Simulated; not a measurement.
# AsO2C3H9, a composed functional: a self-consistent calculation at fixed positions

Program: an electronic-structure code (development build), plane waves with its own PAW datasets. The system is an isolated atom, molecule or cluster in a periodic box.

## Input

Lengths are in Å, energies in eV and positions fractional. Keys for the starting density, mixing and convergence are left out.

```yaml
crystal:
  lattice:
    - [16.282775, 0.0, 0.0]
    - [0.0, 16.282775, 0.0]
    - [0.0, 0.0, 16.282775]
  atoms:
    - { symbol: As, position: [0.5, 0.5, 0.5] }
    - { symbol: O, position: [0.602117816, 0.5, 0.5] }
    - { symbol: O, position: [0.448941092, 0.588436623, 0.5] }
    - { symbol: C, position: [0.438795798, 0.393991212, 0.5] }
    - { symbol: H, position: [0.427750383, 0.374859993, 0.563191883] }
    - { symbol: H, position: [0.380356471, 0.402222881, 0.468404059] }
    - { symbol: H, position: [0.475144295, 0.347497105, 0.468404059] }
    - { symbol: C, position: [0.5, 0.5, 0.622408404] }
    - { symbol: H, position: [0.5, 0.563191883, 0.644499233] }
    - { symbol: H, position: [0.445274224, 0.468404059, 0.644499233] }
    - { symbol: H, position: [0.554725776, 0.468404059, 0.644499233] }
    - { symbol: C, position: [0.5, 0.5, 0.377591596] }
    - { symbol: H, position: [0.5, 0.563191883, 0.355500767] }
    - { symbol: H, position: [0.554725776, 0.468404059, 0.355500767] }
    - { symbol: H, position: [0.445274224, 0.468404059, 0.355500767] }
kpoints:
  mp_grid: { grid: [1, 1, 1], shift: [0.0, 0.0, 0.0] }
magnetization:
  spin_polarized: false
scf:
  occupations: { method: fermi_dirac }
  lower_state_search: "off"
hamiltonian:
  pseudopotentials: { kind: paw }
  xc: { exchange: { b88: 0.42, rpw86: 0.58 }, correlation: pbesol }
basis:
  ecutwfc: 420
```

## Result

- Free energy: -6933.0180 eV per cell, -462.2012 eV per atom (its zero depends on the PAW datasets)
- Energy extrapolated to zero smearing: -6932.8801 eV per cell
- Valence electrons: 48
- k-points at the start of the run: 1
- Spin: not polarised

Electrons near each atom are the smooth valence density's integral over a sphere (radii in Å: As 1.40, O 0.95, C 1.06, H 0.66). The spheres may overlap, only waves up to 11 Å⁻¹ are summed, and the values aren't ionic charges.

| Atom | Electrons |
|---|---|
| As 1 | 16.18 |
| O 2 | 5.63 |
| O 3 | 5.63 |
| C 4 | 4.44 |
| H 5 | 0.88 |
| H 6 | 0.87 |
| H 7 | 0.87 |
| C 8 | 4.41 |
| H 9 | 0.87 |
| H 10 | 0.87 |
| H 11 | 0.87 |
| C 12 | 4.41 |
| H 13 | 0.87 |
| H 14 | 0.87 |
| H 15 | 0.87 |

Long-wave Fourier components of the smooth valence density, as its integral over the cell times exp(-iG·r), in electrons:

| h k l | d, Å | Re | Im |
|---|---|---|---|
| 0 0 1 | 16.283 | -42.8 | -0.01 |
| 0 1 0 | 16.283 | -44.4 | -1.14 |
| 1 0 0 | 16.283 | -44.8 | -0.92 |
| 0 1 1 | 11.514 | 39.4 | 1.03 |
| 0 1 -1 | 11.514 | 39.4 | 1.03 |
| 1 0 1 | 11.514 | 39.8 | 0.84 |
| 1 0 -1 | 11.514 | 39.8 | 0.86 |
| 1 1 0 | 11.514 | 40.8 | 0.84 |
| 1 -1 0 | 11.514 | 42.1 | -0.86 |
| 1 1 1 | 9.401 | -36.1 | -0.72 |
| 1 1 -1 | 9.401 | -36.1 | -0.71 |
| 1 -1 1 | 9.401 | -37.3 | 0.84 |
| 1 -1 -1 | 9.401 | -37.3 | 0.79 |
| 0 0 2 | 8.141 | 30.8 | 0.04 |

This state isn't known to be the ground state.
